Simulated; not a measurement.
# AuO2K2Cd4, PBE: a self-consistent calculation at fixed positions

Program: an electronic-structure code (development build), plane waves with its own PAW datasets. The cell is a known structure type with other elements put in, at an estimated volume. It was generated, and needn't be a real material.

## Input

Lengths are in Å, energies in eV and positions fractional. Keys for the starting density, mixing and convergence are left out.

```yaml
crystal:
  lattice:
    - [-3.431979, 3.431979, 4.296111]
    - [3.431979, -3.431979, 4.296111]
    - [3.431979, 3.431979, -4.296111]
  atoms:
    - { symbol: Au, position: [0.0, 0.0, 0.0] }
    - { symbol: O, position: [0.212, 0.212, 0.0] }
    - { symbol: O, position: [0.788, 0.788, 0.0] }
    - { symbol: K, position: [0.75, 0.25, 0.5] }
    - { symbol: K, position: [0.25, 0.75, 0.5] }
    - { symbol: Cd, position: [0.23, 0.23, 0.46] }
    - { symbol: Cd, position: [0.23, 0.77, 0.0] }
    - { symbol: Cd, position: [0.77, 0.77, 0.54] }
    - { symbol: Cd, position: [0.77, 0.23, 0.0] }
kpoints:
  mp_grid: { grid: [4, 4, 4], shift: [0.0, 0.0, 0.0] }
magnetization:
  spin_polarized: false
scf:
  occupations: { method: methfessel_paxton, width: 0.0973 }
  lower_state_search: "off"
hamiltonian:
  pseudopotentials: { kind: paw }
  xc: pbe
basis:
  ecutwfc: 420
```

## Result

- Free energy: -50365.0045 eV per cell, -5596.1116 eV per atom (its zero depends on the PAW datasets)
- Energy extrapolated to zero smearing: -50365.0027 eV per cell
- Valence electrons: 129
- k-points at the start of the run: 13
- Spin: not polarised

Electrons near each atom are the smooth valence density's integral over a sphere (radii in Å: Au 1.40, O 0.95, K 1.40, Cd 1.40). The spheres may overlap, only waves up to 11 Å⁻¹ are summed, and the values aren't ionic charges.

| Atom | Electrons |
|---|---|
| Au 1 | 19.73 |
| O 2 | 5.64 |
| O 3 | 5.64 |
| K 4 | 7.90 |
| K 5 | 7.90 |
| Cd 6 | 19.03 |
| Cd 7 | 19.03 |
| Cd 8 | 19.03 |
| Cd 9 | 19.03 |

Long-wave Fourier components of the smooth valence density, as its integral over the cell times exp(-iG·r), in electrons:

| h k l | d, Å | Re | Im |
|---|---|---|---|
| 0 1 0 | 5.363 | 27.2 | 0.00 |
| 0 1 -1 | 5.363 | 27.2 | 0.00 |
| 1 0 0 | 5.363 | 27.2 | 0.00 |
| 1 0 -1 | 5.363 | 27.2 | 0.00 |
| 0 0 1 | 4.854 | 14.0 | 0.00 |
| 1 -1 0 | 4.854 | 14.0 | 0.00 |
| 1 1 -1 | 4.296 | 57.1 | 0.00 |
| 1 -1 1 | 3.432 | -22.5 | 0.00 |
| 1 -1 -1 | 3.432 | -22.5 | 0.00 |
| 0 2 -1 | 3.217 | 15.4 | 0.00 |
| 1 1 0 | 3.217 | 15.4 | 0.00 |
| 1 1 -2 | 3.217 | 15.4 | 0.00 |
| 2 0 -1 | 3.217 | 15.4 | 0.00 |
| 0 1 1 | 2.891 | 6.86 | 0.00 |

This state isn't known to be the ground state.
